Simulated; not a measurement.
# Ge2YbRh2, PBE: a self-consistent calculation at fixed positions

Program: an electronic-structure code (development build), plane waves with its own PAW datasets. The cell matches entry 1538027 of the Crystallography Open Database, at 0.974 times its volume per atom.

## Input

Lengths are in Å, energies in eV and positions fractional. Keys for the starting density, mixing and convergence are left out.

```yaml
crystal:
  lattice:
    - [-2.01319113, 2.01319113, 4.98837241]
    - [2.01319113, -2.01319113, 4.98837241]
    - [2.01319113, 2.01319113, -4.98837241]
  atoms:
    - { symbol: Ge, position: [0.375, 0.375, 0.0] }
    - { symbol: Ge, position: [0.625, 0.625, 0.0] }
    - { symbol: Yb, position: [0.0, 0.0, 0.0] }
    - { symbol: Rh, position: [0.75, 0.25, 0.5] }
    - { symbol: Rh, position: [0.25, 0.75, 0.5] }
kpoints:
  mp_grid: { grid: [5, 5, 6], shift: [0.0, 0.0, 0.5] }
magnetization:
  spin_polarized: true
scf:
  occupations: { method: gaussian, width: 0.0201 }
hamiltonian:
  pseudopotentials: { kind: paw }
  xc: pbe
basis:
  ecutwfc: 420
```

## Result

- Free energy: -35194.3871 eV per cell, -7038.8774 eV per atom (its zero depends on the PAW datasets)
- Energy extrapolated to zero smearing: -35194.3869 eV per cell
- Valence electrons: 86
- k-points at the start of the run: 45
- Spin: collinear, with every site's spin moment under 0.01 μB

Electrons near each atom are the smooth valence density's integral over a sphere (radii in Å: Ge 1.40, Yb 1.40, Rh 1.40). The spheres may overlap, only waves up to 11 Å⁻¹ are summed, and the values aren't ionic charges.

| Atom | Electrons |
|---|---|
| Ge 1 | 13.64 |
| Ge 2 | 13.64 |
| Yb 3 | 22.08 |
| Rh 4 | 16.66 |
| Rh 5 | 16.66 |

Long-wave Fourier components of the smooth valence density, as its integral over the cell times exp(-iG·r), in electrons:

| h k l | d, Å | Re | Im |
|---|---|---|---|
| 1 1 -1 | 4.988 | -8.08 | 0.00 |
| 0 1 0 | 3.734 | 3.13 | 0.00 |
| 0 1 -1 | 3.734 | 3.13 | 0.00 |
| 1 0 0 | 3.734 | 3.13 | 0.00 |
| 1 0 -1 | 3.734 | 3.13 | 0.00 |
| 0 0 1 | 2.847 | 14.2 | 0.00 |
| 1 -1 0 | 2.847 | 14.2 | 0.00 |
| 1 2 -2 | 2.564 | 27.2 | 0.00 |
| 1 2 -1 | 2.564 | 27.2 | 0.00 |
| 2 1 -2 | 2.564 | 27.2 | 0.00 |
| 2 1 -1 | 2.564 | 27.2 | 0.00 |
| 2 2 -2 | 2.494 | 15.0 | 0.00 |
| 0 2 -1 | 2.473 | 32.1 | 0.00 |
| 1 1 0 | 2.473 | 32.1 | 0.00 |

This state isn't known to be the ground state.
